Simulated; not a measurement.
# La3Os2O10, PBE: a self-consistent calculation at fixed positions

Program: an electronic-structure code (development build), plane waves with its own PAW datasets. The cell is a slab in vacuum. It was generated, and needn't be a real material.

## Input

Lengths are in Å, energies in eV and positions fractional. Keys for the starting density, mixing and convergence are left out.

```yaml
crystal:
  lattice:
    - [6.92849, 0.0, 0.0]
    - [1.715753, -5.198776, 0.0]
    - [0.0, 0.0, 19.84509714]
  atoms:
    - { symbol: La, position: [0.13758, 0.470307, 0.49951288] }
    - { symbol: La, position: [0.575083, 0.729302, 0.43471488] }
    - { symbol: La, position: [0.69089, 0.184057, 0.57061743] }
    - { symbol: Os, position: [0.869, 0.105315, 0.40431065] }
    - { symbol: Os, position: [0.403432, 0.815966, 0.59733365] }
    - { symbol: O, position: [0.111891, 0.795139, 0.59618837] }
    - { symbol: O, position: [0.133295, 0.125112, 0.39913969] }
    - { symbol: O, position: [0.874013, 0.91991, 0.4761752] }
    - { symbol: O, position: [0.227512, 0.640739, 0.39757914] }
    - { symbol: O, position: [0.384911, 0.064863, 0.52616298] }
    - { symbol: O, position: [0.015851, 0.327539, 0.60242086] }
    - { symbol: O, position: [0.832222, 0.362859, 0.47085258] }
    - { symbol: O, position: [0.439843, 0.572017, 0.52662674] }
    - { symbol: O, position: [0.575153, 0.171296, 0.41172281] }
    - { symbol: O, position: [0.682341, 0.784087, 0.58766355] }
kpoints:
  mp_grid: { grid: [3, 4, 1], shift: [0.5, 0.5, 0.0] }
magnetization:
  spin_polarized: false
scf:
  occupations: { method: fermi_dirac }
hamiltonian:
  pseudopotentials: { kind: paw }
  xc: pbe
basis:
  ecutwfc: 420
efield:
  axis: 3
  dipole_correction: true
```

## Result

- Free energy: -47189.0562 eV per cell, -3145.9371 eV per atom (its zero depends on the PAW datasets)
- Energy extrapolated to zero smearing: -47188.8070 eV per cell
- Valence electrons: 125
- k-points at the start of the run: 6
- Spin: not polarised

Electrons near each atom are the smooth valence density's integral over a sphere (radii in Å: La 1.40, Os 1.40, O 0.95). The spheres may overlap, only waves up to 11 Å⁻¹ are summed, and the values aren't ionic charges.

| Atom | Electrons |
|---|---|
| La 1 | 8.27 |
| La 2 | 8.21 |
| La 3 | 8.25 |
| Os 4 | 15.71 |
| Os 5 | 15.18 |
| O 6 | 5.46 |
| O 7 | 5.54 |
| O 8 | 5.82 |
| O 9 | 5.42 |
| O 10 | 5.68 |
| O 11 | 5.40 |
| O 12 | 5.78 |
| O 13 | 5.78 |
| O 14 | 5.59 |
| O 15 | 5.67 |

Long-wave Fourier components of the smooth valence density, as its integral over the cell times exp(-iG·r), in electrons:

| h k l | d, Å | Re | Im |
|---|---|---|---|
| 0 0 1 | 19.845 | -109 | 0.26 |
| 0 0 2 | 9.922 | 67.8 | -0.37 |
| 0 0 3 | 6.615 | -18.5 | 0.28 |
| 1 0 0 | 6.579 | -2.23 | 3.86 |
| 1 0 1 | 6.245 | 8.31 | -11.8 |
| 1 0 -1 | 6.245 | -3.06 | 3.79 |
| 1 0 2 | 5.484 | -13.2 | 17.1 |
| 1 0 -2 | 5.484 | 6.33 | -8.80 |
| 0 1 0 | 5.199 | 14.1 | 3.03 |
| 0 1 1 | 5.029 | -21.8 | -4.97 |
| 0 1 -1 | 5.029 | 0.08 | 0.56 |
| 0 0 4 | 4.961 | -20.8 | -0.03 |
| 1 1 0 | 4.893 | 14.6 | -7.92 |
| 1 1 1 | 4.750 | -4.08 | -1.13 |

This state isn't known to be the ground state.
